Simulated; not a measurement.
# KTmO2, PBE: a self-consistent calculation at fixed positions

Program: an electronic-structure code (development build), plane waves with its own PAW datasets. The cell is a known structure type with other elements put in, then strained and with its atoms displaced. It was generated, and needn't be a real material.

## Input

Lengths are in Å, energies in eV and positions fractional. Keys for the starting density, mixing and convergence are left out.

```yaml
crystal:
  lattice:
    - [3.557987, 0.017372, 0.053705]
    - [-1.683455, 1.02511, 5.760692]
    - [1.763949, -3.123436, 0.032116]
  atoms:
    - { symbol: K, position: [0.981248, 0.991155, 0.020963] }
    - { symbol: Tm, position: [0.553165, 0.487382, 0.524887], spin: 2.0 }
    - { symbol: O, position: [0.235988, 0.723588, 0.251019] }
    - { symbol: O, position: [0.793898, 0.300644, 0.775994] }
kpoints:
  mp_grid: { grid: [6, 3, 6], shift: [0.0, 0.0, 0.0] }
magnetization:
  spin_polarized: true
scf:
  occupations: { method: fermi_dirac, width: 0.0233 }
hamiltonian:
  pseudopotentials: { kind: paw }
  xc: pbe
basis:
  ecutwfc: 420
```

## Result

- Free energy: -15588.7058 eV per cell, -3897.1765 eV per atom (its zero depends on the PAW datasets)
- Energy extrapolated to zero smearing: -15588.7057 eV per cell
- Valence electrons: 44
- k-points at the start of the run: 56
- Spin: collinear
- Total spin moment of the cell: about 2.0 μB

Electrons near each atom are the smooth valence density's integral over a sphere (radii in Å: K 1.40, Tm 1.40, O 0.95). The spheres may overlap, only waves up to 11 Å⁻¹ are summed, and the values aren't ionic charges. The spin moments are the program's own, from other spheres that don't overlap.

| Atom | Electrons | Spin moment, μB |
|---|---|---|
| K 1 | 7.97 | 0.00 |
| Tm 2 | 20.83 | 1.78 |
| O 3 | 5.59 | 0.11 |
| O 4 | 5.65 | 0.07 |

Long-wave Fourier components of the smooth valence density, as its integral over the cell times exp(-iG·r), in electrons:

| h k l | d, Å | Re | Im |
|---|---|---|---|
| 0 1 0 | 5.787 | -15.4 | -0.93 |
| 0 0 1 | 3.084 | -9.79 | 1.73 |
| 1 0 0 | 3.071 | -8.11 | 5.65 |
| 1 -1 1 | 3.018 | -8.27 | 8.11 |
| 0 1 -1 | 2.943 | 11.0 | 4.46 |
| 1 0 1 | 2.929 | 10.0 | -5.80 |
| 1 -1 0 | 2.901 | 10.0 | -5.70 |
| 0 2 0 | 2.894 | 12.3 | 4.16 |
| 1 1 0 | 2.556 | 25.2 | -4.07 |
| 0 1 1 | 2.544 | 25.9 | -2.64 |
| 1 -2 1 | 2.479 | 22.8 | -9.06 |
| 1 1 1 | 2.337 | -4.94 | 4.57 |
| 0 2 -1 | 2.321 | -5.99 | -3.38 |
| 1 -2 0 | 2.287 | -5.65 | 6.32 |

This state isn't known to be the ground state. An open f shell has many self-consistent states, and a run often ends in a higher one.
